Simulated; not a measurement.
# B2DyAl2, r2SCAN +U: a self-consistent calculation at fixed positions

Program: an electronic-structure code (development build), plane waves with its own PAW datasets. The cell is a known structure type with other elements put in, then strained and with its atoms displaced. It was generated, and needn't be a real material.

## Input

Lengths are in Å, energies in eV and positions fractional. Keys for the starting density, mixing and convergence are left out.

```yaml
crystal:
  lattice:
    - [3.822871, -0.000563, -0.000721]
    - [-1.911923, 3.310676, 0.000251]
    - [-0.001132, -0.000198, 6.001545]
  atoms:
    - { symbol: B, position: [0.360023, 0.693806, 0.263884] }
    - { symbol: B, position: [0.686536, 0.339342, 0.743666] }
    - { symbol: Dy, position: [0.012013, 0.99292, 0.997715] }
    - { symbol: Al, position: [0.322305, 0.648309, 0.642356] }
    - { symbol: Al, position: [0.690158, 0.368797, 0.360316] }
kpoints:
  mp_grid: { grid: [5, 5, 3], shift: [0.0, 0.0, 0.5] }
magnetization:
  spin_polarized: true
scf:
  occupations: { method: fermi_dirac }
hamiltonian:
  pseudopotentials: { kind: paw }
  xc: r2scan
  hubbard: { projectors: atomic, sites: [{ species: Dy, l: f, u_eff: 5.43 }] }
basis:
  ecutwfc: 500
```

## Result

- Free energy: -12013.1016 eV per cell, -2402.6203 eV per atom (its zero depends on the PAW datasets)
- Energy extrapolated to zero smearing: -12013.0678 eV per cell
- Valence electrons: 32
- k-points at the start of the run: 38
- Spin: collinear
- Total spin moment of the cell: about 5.1 μB

Electrons near each atom are the smooth valence density's integral over a sphere (radii in Å: B 1.15, Dy 1.40, Al 1.40). The spheres may overlap, only waves up to 11 Å⁻¹ are summed, and the values aren't ionic charges. The spin moments are the program's own, from other spheres that don't overlap.

| Atom | Electrons | Spin moment, μB |
|---|---|---|
| B 1 | 2.78 | -0.01 |
| B 2 | 2.79 | -0.01 |
| Dy 3 | 17.81 | 5.04 |
| Al 4 | 2.38 | 0.00 |
| Al 5 | 2.36 | -0.01 |

Eigenvalues of the Hubbard occupation matrices (spin up; spin down):

- Dy 3 4f: 1.00 1.00 1.00 1.00 1.00 1.00 1.00; 0.00 0.00 0.00 0.01 0.01 1.00 1.00

Long-wave Fourier components of the smooth valence density, as its integral over the cell times exp(-iG·r), in electrons:

| h k l | d, Å | Re | Im |
|---|---|---|---|
| 0 0 1 | 6.002 | 14.5 | 0.28 |
| 1 -1 0 | 3.311 | 10.8 | -1.53 |
| 0 1 0 | 3.310 | 10.9 | 0.82 |
| 1 0 0 | 3.310 | 11.0 | -0.72 |
| 0 0 2 | 3.001 | 9.39 | 0.51 |
| 1 -1 -1 | 2.900 | 10.7 | -1.57 |
| 1 0 -1 | 2.899 | 14.1 | -1.39 |
| 0 1 -1 | 2.899 | 10.7 | 0.52 |
| 1 -1 1 | 2.899 | 14.1 | -1.46 |
| 0 1 1 | 2.899 | 14.5 | 0.38 |
| 1 0 1 | 2.898 | 10.7 | -0.39 |
| 1 -1 -2 | 2.224 | 10.4 | -1.41 |
| 1 0 -2 | 2.224 | 10.1 | -1.06 |
| 0 1 -2 | 2.223 | 10.4 | 0.10 |

This state isn't known to be the ground state. An open f shell has many self-consistent states, and a run often ends in a higher one.
